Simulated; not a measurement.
# Ru2Ag6, PBE: a self-consistent calculation at fixed positions

Program: an electronic-structure code (development build), plane waves with its own PAW datasets. The cell is a known structure type with other elements put in, then strained and with its atoms displaced. It was generated, and needn't be a real material.

## Input

Lengths are in Å, energies in eV and positions fractional. Keys for the starting density, mixing and convergence are left out.

```yaml
crystal:
  lattice:
    - [-0.000972, 4.194104, -0.000604]
    - [4.18886, -0.000972, 0.001357]
    - [2.091144, 2.097812, -8.639872]
  atoms:
    - { symbol: Ru, position: [0.104894, 0.10458, 0.764539] }
    - { symbol: Ru, position: [0.873865, 0.870542, 0.243401] }
    - { symbol: Ag, position: [0.509132, 0.010913, 0.994909] }
    - { symbol: Ag, position: [0.012164, 0.482429, 0.004294] }
    - { symbol: Ag, position: [0.729566, 0.25732, 0.499087] }
    - { symbol: Ag, position: [0.246702, 0.729519, 0.513176] }
    - { symbol: Ag, position: [0.656933, 0.613831, 0.740748] }
    - { symbol: Ag, position: [0.363344, 0.388816, 0.260324] }
kpoints:
  mp_grid: { grid: [5, 5, 2], shift: [0.0, 0.5, 0.0] }
magnetization:
  spin_polarized: false
scf:
  occupations: { method: fermi_dirac, width: 0.028 }
  lower_state_search: "off"
hamiltonian:
  pseudopotentials: { kind: paw }
  xc: pbe
basis:
  ecutwfc: 420
```

## Result

- Free energy: -57295.4135 eV per cell, -7161.9267 eV per atom (its zero depends on the PAW datasets)
- Energy extrapolated to zero smearing: -57295.3987 eV per cell
- Valence electrons: 146
- k-points at the start of the run: 26
- Spin: not polarised

Electrons near each atom are the smooth valence density's integral over a sphere (radii in Å: Ru 1.40, Ag 1.40). The spheres may overlap, only waves up to 11 Å⁻¹ are summed, and the values aren't ionic charges.

| Atom | Electrons |
|---|---|
| Ru 1 | 14.71 |
| Ru 2 | 14.68 |
| Ag 3 | 18.02 |
| Ag 4 | 18.01 |
| Ag 5 | 18.00 |
| Ag 6 | 18.01 |
| Ag 7 | 18.03 |
| Ag 8 | 18.00 |

Long-wave Fourier components of the smooth valence density, as its integral over the cell times exp(-iG·r), in electrons:

| h k l | d, Å | Re | Im |
|---|---|---|---|
| 0 0 1 | 8.640 | -0.15 | 1.43 |
| 0 0 2 | 4.320 | 6.27 | -0.78 |
| 1 0 1 | 4.076 | -2.83 | 1.19 |
| 1 0 0 | 4.075 | -1.86 | 1.95 |
| 0 1 0 | 4.072 | -7.68 | -1.22 |
| 0 1 1 | 4.070 | 0.49 | -0.67 |
| 1 0 2 | 3.391 | 1.15 | -3.44 |
| 1 0 -1 | 3.390 | 10.1 | -2.00 |
| 0 1 -1 | 3.389 | 9.55 | -4.42 |
| 0 1 2 | 3.387 | 9.16 | -1.57 |
| 1 -1 0 | 2.965 | -6.16 | -0.21 |
| 1 1 1 | 2.963 | -6.12 | -0.46 |
| 0 0 3 | 2.880 | 1.10 | 3.22 |
| 1 -1 1 | 2.805 | 4.57 | 1.65 |

This state isn't known to be the ground state.
